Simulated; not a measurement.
# Co4Ga12, a composed functional: a self-consistent calculation at fixed positions

Program: an electronic-structure code (development build), plane waves with its own PAW datasets. The cell is a crystal's, with a point defect. It was generated, and needn't be a real material.

## Input

Lengths are in Å, energies in eV and positions fractional. Keys for the starting density, mixing and convergence are left out.

```yaml
crystal:
  lattice:
    - [5.97378, 0.084784, 0.143298]
    - [0.084784, 6.128381, 0.08437]
    - [0.147926, 0.087095, 6.527067]
  atoms:
    - { symbol: Co, position: [0.159584, 0.155876, 0.255889] }
    - { symbol: Ga, position: [0.347893, 0.657247, 0.76401] }
    - { symbol: Ga, position: [0.850861, 0.844471, 0.257445] }
    - { symbol: Ga, position: [0.649837, 0.345765, 0.74739] }
    - { symbol: Ga, position: [0.652095, 0.358757, 0.238393] }
    - { symbol: Ga, position: [0.839586, 0.843673, 0.734941] }
    - { symbol: Ga, position: [0.346929, 0.656945, 0.249015] }
    - { symbol: Ga, position: [0.149386, 0.154637, 0.747819] }
    - { symbol: Co, position: [0.343173, 0.345072, 0.999071] }
    - { symbol: Ga, position: [0.149866, 0.843542, 0.498233] }
    - { symbol: Co, position: [0.650568, 0.650168, 0.00573] }
    - { symbol: Co, position: [0.85197, 0.15944, 0.49855] }
    - { symbol: Ga, position: [0.99231, 0.503034, 0.000356] }
    - { symbol: Ga, position: [0.999381, 0.50386, 0.49582] }
    - { symbol: Ga, position: [0.500609, 0.006465, 0.500816] }
    - { symbol: Ga, position: [0.501333, 0.005481, 0.996475] }
kpoints:
  mp_grid: { grid: [3, 3, 3], shift: [0.0, 0.5, 0.0] }
magnetization:
  spin_polarized: false
scf:
  occupations: { method: fermi_dirac, width: 0.0687 }
  lower_state_search: "off"
hamiltonian:
  pseudopotentials: { kind: paw }
  xc: { exchange: { b88: 0.2, rpbe: 0.8 }, correlation: pbe }
basis:
  ecutwfc: 420
```

## Result

- Free energy: -65997.1865 eV per cell, -4124.8242 eV per atom (its zero depends on the PAW datasets)
- Energy extrapolated to zero smearing: -65997.1118 eV per cell
- Valence electrons: 224
- k-points at the start of the run: 14
- Spin: not polarised

Electrons near each atom are the smooth valence density's integral over a sphere (radii in Å: Co 1.39, Ga 1.40). The spheres may overlap, only waves up to 11 Å⁻¹ are summed, and the values aren't ionic charges.

| Atom | Electrons |
|---|---|
| Co 1 | 16.64 |
| Ga 2 | 12.21 |
| Ga 3 | 12.17 |
| Ga 4 | 12.23 |
| Ga 5 | 12.20 |
| Ga 6 | 12.28 |
| Ga 7 | 12.28 |
| Ga 8 | 12.14 |
| Co 9 | 17.28 |
| Ga 10 | 12.93 |
| Co 11 | 17.35 |
| Co 12 | 17.29 |
| Ga 13 | 12.31 |
| Ga 14 | 12.27 |
| Ga 15 | 12.23 |
| Ga 16 | 12.24 |

Long-wave Fourier components of the smooth valence density, as its integral over the cell times exp(-iG·r), in electrons:

| h k l | d, Å | Re | Im |
|---|---|---|---|
| 0 0 1 | 6.520 | 3.40 | -4.88 |
| 0 1 0 | 6.125 | -1.63 | -6.67 |
| 1 0 0 | 5.967 | -0.16 | 0.05 |
| 0 1 1 | 4.524 | -35.4 | 2.18 |
| 1 0 1 | 4.507 | -37.8 | -6.83 |
| 0 1 -1 | 4.407 | -30.7 | 3.68 |
| 1 1 0 | 4.333 | -2.21 | -4.84 |
| 1 0 -1 | 4.304 | -30.1 | -1.06 |
| 1 -1 0 | 4.218 | 10.1 | 1.45 |
| 1 1 1 | 3.699 | -35.7 | 0.32 |
| 1 -1 1 | 3.565 | 31.8 | -8.07 |
| 1 1 -1 | 3.526 | -26.4 | -2.44 |
| 1 -1 -1 | 3.518 | 34.5 | 1.34 |
| 0 0 2 | 3.260 | 8.03 | 0.11 |

This state isn't known to be the ground state.
